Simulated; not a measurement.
# Y2Nb2O8, PBE: a self-consistent calculation at fixed positions

Program: an electronic-structure code (development build), plane waves with its own PAW datasets. The cell is disordered. It was generated, and needn't be a real material.

## Input

Lengths are in Å, energies in eV and positions fractional. Keys for the starting density, mixing and convergence are left out.

```yaml
crystal:
  lattice:
    - [5.227465, -0.18555, -1.569308]
    - [-1.387836, 5.757135, -0.581447]
    - [0.913626, 0.116974, 4.879532]
  atoms:
    - { symbol: "Y", position: [0.969275, 0.744758, 0.956995] }
    - { symbol: "Y", position: [0.060158, 0.416356, 0.423108] }
    - { symbol: Nb, position: [0.504429, 0.31329, 0.127545] }
    - { symbol: Nb, position: [0.485185, 0.893933, 0.737638] }
    - { symbol: O, position: [0.10326, 0.847724, 0.459086] }
    - { symbol: O, position: [0.008198, 0.333234, 0.89571] }
    - { symbol: O, position: [0.833411, 0.114086, 0.037058] }
    - { symbol: O, position: [0.728985, 0.939307, 0.272365] }
    - { symbol: O, position: [0.166692, 0.14434, 0.737337] }
    - { symbol: O, position: [0.458205, 0.730273, 0.283593] }
    - { symbol: O, position: [0.645695, 0.39834, 0.669489] }
    - { symbol: O, position: [0.751953, 0.682137, 0.383551] }
kpoints:
  mp_grid: { grid: [4, 3, 4], shift: [0.5, 0.5, 0.5] }
magnetization:
  spin_polarized: false
scf:
  occupations: { method: fermi_dirac }
  lower_state_search: "off"
hamiltonian:
  pseudopotentials: { kind: paw }
  xc: pbe
basis:
  ecutwfc: 420
```

## Result

- Free energy: -21324.2816 eV per cell, -1777.0235 eV per atom (its zero depends on the PAW datasets)
- Energy extrapolated to zero smearing: -21324.1298 eV per cell
- Valence electrons: 96
- k-points at the start of the run: 24
- Spin: not polarised

Electrons near each atom are the smooth valence density's integral over a sphere (radii in Å: Y 1.40, Nb 1.40, O 0.95). The spheres may overlap, only waves up to 11 Å⁻¹ are summed, and the values aren't ionic charges.

| Atom | Electrons |
|---|---|
| Y 1 | 8.87 |
| Y 2 | 8.86 |
| Nb 3 | 10.99 |
| Nb 4 | 11.06 |
| O 5 | 5.51 |
| O 6 | 5.54 |
| O 7 | 5.59 |
| O 8 | 5.53 |
| O 9 | 5.46 |
| O 10 | 5.51 |
| O 11 | 5.45 |
| O 12 | 5.53 |

Long-wave Fourier components of the smooth valence density, as the integral over the cell of the density times exp(-iG·r), in electrons:

| h k l | d, Å | Re | Im |
|---|---|---|---|
| 0 1 0 | 5.732 | 2.16 | 2.02 |
| 1 0 0 | 5.266 | 1.41 | 7.87 |
| 0 0 1 | 4.885 | 2.01 | -2.03 |
| 1 -1 0 | 4.456 | -1.01 | 1.13 |
| 0 1 -1 | 4.017 | -0.98 | -15.5 |
| 1 0 -1 | 3.857 | -7.14 | 1.84 |
| 1 1 0 | 3.479 | -5.14 | -2.14 |
| 0 1 1 | 3.477 | 8.78 | -4.84 |
| 1 0 1 | 3.358 | 7.59 | 7.30 |
| 1 -1 -1 | 3.299 | -4.01 | 5.56 |
| 1 -1 1 | 3.286 | 4.77 | -6.15 |
| 1 1 -1 | 3.110 | -9.47 | 13.4 |
| 0 2 0 | 2.866 | -11.9 | 17.0 |
| 1 -2 0 | 2.823 | -1.81 | 8.72 |

This state isn't known to be the ground state.
